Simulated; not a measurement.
# Ag2As4, r2SCAN: a self-consistent calculation at fixed positions

Program: an electronic-structure code (development build), plane waves with its own PAW datasets. The cell is a known structure type with other elements put in, at an estimated volume, with no exact symmetry. It was generated, and needn't be a real material.

## Input

Lengths are in Å, energies in eV and positions fractional. Keys for the starting density, mixing and convergence are left out.

```yaml
crystal:
  lattice:
    - [-0.04009661, 4.03493445, -0.03949673]
    - [4.07022396, -0.04009661, 0.03806431]
    - [1.94917341, 2.0657881, -6.98555394]
  atoms:
    - { symbol: Ag, position: [0.99705, 0.017194, 0.986389] }
    - { symbol: Ag, position: [0.787114, 0.242766, 0.448149] }
    - { symbol: As, position: [0.41686, 0.385709, 0.192992] }
    - { symbol: As, position: [0.209458, 0.591483, 0.652325] }
    - { symbol: As, position: [0.341006, 0.870895, 0.300288] }
    - { symbol: As, position: [0.520304, 0.614709, 0.858075] }
kpoints:
  mp_grid: { grid: [5, 5, 3], shift: [0.5, 0.5, 0.5] }
magnetization:
  spin_polarized: false
scf:
  occupations: { method: fermi_dirac, width: 0.0181 }
  lower_state_search: "off"
hamiltonian:
  pseudopotentials: { kind: paw }
  xc: r2scan
basis:
  ecutwfc: 500
```

## Result

- Free energy: -34660.8576 eV per cell, -5776.8096 eV per atom (its zero depends on the PAW datasets)
- Energy extrapolated to zero smearing: -34660.8551 eV per cell
- Valence electrons: 98
- k-points at the start of the run: 38
- Spin: not polarised

Electrons near each atom are the smooth valence density's integral over a sphere (radii in Å: Ag 1.40, As 1.40). The spheres may overlap, only waves up to 11 Å⁻¹ are summed, and the values aren't ionic charges.

| Atom | Electrons |
|---|---|
| Ag 1 | 17.98 |
| Ag 2 | 18.02 |
| As 3 | 14.76 |
| As 4 | 14.13 |
| As 5 | 14.67 |
| As 6 | 14.23 |

Long-wave Fourier components of the smooth valence density, as its integral over the cell times exp(-iG·r), in electrons:

| h k l | d, Å | Re | Im |
|---|---|---|---|
| 0 0 1 | 6.983 | 2.11 | -8.02 |
| 0 1 0 | 3.926 | -3.84 | -1.60 |
| 1 0 1 | 3.896 | -1.09 | 4.04 |
| 0 1 1 | 3.887 | -6.21 | -4.79 |
| 1 0 0 | 3.856 | -6.71 | -10.6 |
| 0 0 2 | 3.491 | 1.62 | 10.5 |
| 0 1 -1 | 3.092 | 20.6 | 18.8 |
| 1 0 2 | 3.078 | 10.9 | 18.1 |
| 0 1 2 | 3.036 | 15.4 | -3.39 |
| 1 0 -1 | 3.020 | 2.56 | -12.0 |
| 1 -1 0 | 2.893 | 1.27 | 13.2 |
| 1 1 1 | 2.837 | 0.55 | -3.06 |
| 1 -1 1 | 2.699 | 25.3 | 3.12 |
| 1 -1 -1 | 2.648 | 47.9 | -7.02 |

This state isn't known to be the ground state.
